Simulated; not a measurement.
# Ba4Yb2Ta2O12, PBEsol: a self-consistent calculation at fixed positions

Program: an electronic-structure code (development build), plane waves with its own PAW datasets. The cell is strained, with displaced atoms. It was generated, and needn't be a real material.

## Input

Lengths are in Å, energies in eV and positions fractional. Keys for the starting density, mixing and convergence are left out.

```yaml
crystal:
  lattice:
    - [-4.289889, 0.000632, 4.290565]
    - [4.288982, -0.001156, 4.289658]
    - [-0.001788, 8.579222, -0.000524]
  atoms:
    - { symbol: Ba, position: [0.002892, 0.497949, 0.255177] }
    - { symbol: Ba, position: [0.490838, 0.998283, 0.748818] }
    - { symbol: Ba, position: [0.008584, 0.495425, 0.747181] }
    - { symbol: Ba, position: [0.495867, 0.002239, 0.249044] }
    - { symbol: Yb, position: [0.996945, 0.994737, 0.501356], spin: 1.0 }
    - { symbol: Yb, position: [0.504345, 0.496262, 0.998878], spin: 1.0 }
    - { symbol: Ta, position: [0.987269, 0.008684, 0.000319] }
    - { symbol: Ta, position: [0.495041, 0.506379, 0.497909] }
    - { symbol: O, position: [0.274388, 0.715373, 0.497421] }
    - { symbol: O, position: [0.762756, 0.238368, 0.003192] }
    - { symbol: O, position: [0.998053, 0.999831, 0.237446] }
    - { symbol: O, position: [0.502855, 0.501903, 0.745592] }
    - { symbol: O, position: [0.238373, 0.767614, 0.992714] }
    - { symbol: O, position: [0.731997, 0.265017, 0.501152] }
    - { symbol: O, position: [0.00646, 0.991955, 0.763512] }
    - { symbol: O, position: [0.497617, 0.492796, 0.25876] }
    - { symbol: O, position: [0.232026, 0.237273, 0.997932] }
    - { symbol: O, position: [0.724986, 0.728884, 0.49473] }
    - { symbol: O, position: [0.264081, 0.260396, 0.497924] }
    - { symbol: O, position: [0.767354, 0.766746, 0.990096] }
kpoints:
  mp_grid: { grid: [3, 3, 2], shift: [0.5, 0.5, 0.5] }
magnetization:
  spin_polarized: true
scf:
  occupations: { method: fermi_dirac, width: 0.0914 }
hamiltonian:
  pseudopotentials: { kind: paw }
  xc: pbesol
basis:
  ecutwfc: 420
```

## Result

- Free energy: -77177.1032 eV per cell, -3858.8552 eV per atom (its zero depends on the PAW datasets)
- Energy extrapolated to zero smearing: -77176.8950 eV per cell
- Valence electrons: 186
- k-points at the start of the run: 9
- Spin: collinear
- Total spin moment of the cell: about 2.0 μB

Electrons near each atom are the smooth valence density's integral over a sphere (radii in Å: Ba 1.40, Yb 1.40, Ta 1.40, O 0.95). The spheres may overlap, only waves up to 11 Å⁻¹ are summed, and the values aren't ionic charges. The spin moments are the program's own, from other spheres that don't overlap.

| Atom | Electrons | Spin moment, μB |
|---|---|---|
| Ba 1 | 7.33 | 0.00 |
| Ba 2 | 7.33 | 0.00 |
| Ba 3 | 7.33 | 0.00 |
| Ba 4 | 7.33 | 0.00 |
| Yb 5 | 22.11 | 0.74 |
| Yb 6 | 22.20 | 0.82 |
| Ta 7 | 11.73 | 0.00 |
| Ta 8 | 11.95 | 0.00 |
| O 9 | 5.75 | 0.01 |
| O 10 | 5.71 | 0.02 |
| O 11 | 5.66 | 0.02 |
| O 12 | 5.64 | 0.04 |
| O 13 | 5.62 | 0.07 |
| O 14 | 5.65 | 0.04 |
| O 15 | 5.66 | 0.03 |
| O 16 | 5.66 | 0.03 |
| O 17 | 5.66 | 0.03 |
| O 18 | 5.70 | 0.02 |
| O 19 | 5.66 | 0.03 |
| O 20 | 5.67 | 0.03 |

Long-wave Fourier components of the smooth valence density, as the integral over the cell of the density times exp(-iG·r), in electrons:

| h k l | d, Å | Re | Im |
|---|---|---|---|
| 0 0 1 | 8.579 | 0.05 | 0.47 |
| 1 0 0 | 6.067 | -0.83 | 0.17 |
| 0 1 0 | 6.066 | -0.83 | -0.39 |
| 1 0 1 | 4.954 | -14.8 | 1.36 |
| 0 1 -1 | 4.954 | -13.8 | -2.00 |
| 1 0 -1 | 4.953 | -16.0 | 0.92 |
| 0 1 1 | 4.952 | -15.9 | -1.57 |
| 1 1 0 | 4.290 | 55.5 | 0.69 |
| 0 0 2 | 4.290 | 55.1 | 2.19 |
| 1 -1 0 | 4.289 | 55.6 | 0.94 |
| 1 1 -1 | 3.837 | 0.06 | -0.74 |
| 1 -1 1 | 3.837 | 0.55 | -0.81 |
| 1 1 1 | 3.837 | 1.22 | -0.50 |
| 1 -1 -1 | 3.836 | -0.04 | -1.25 |

This state isn't known to be the ground state.
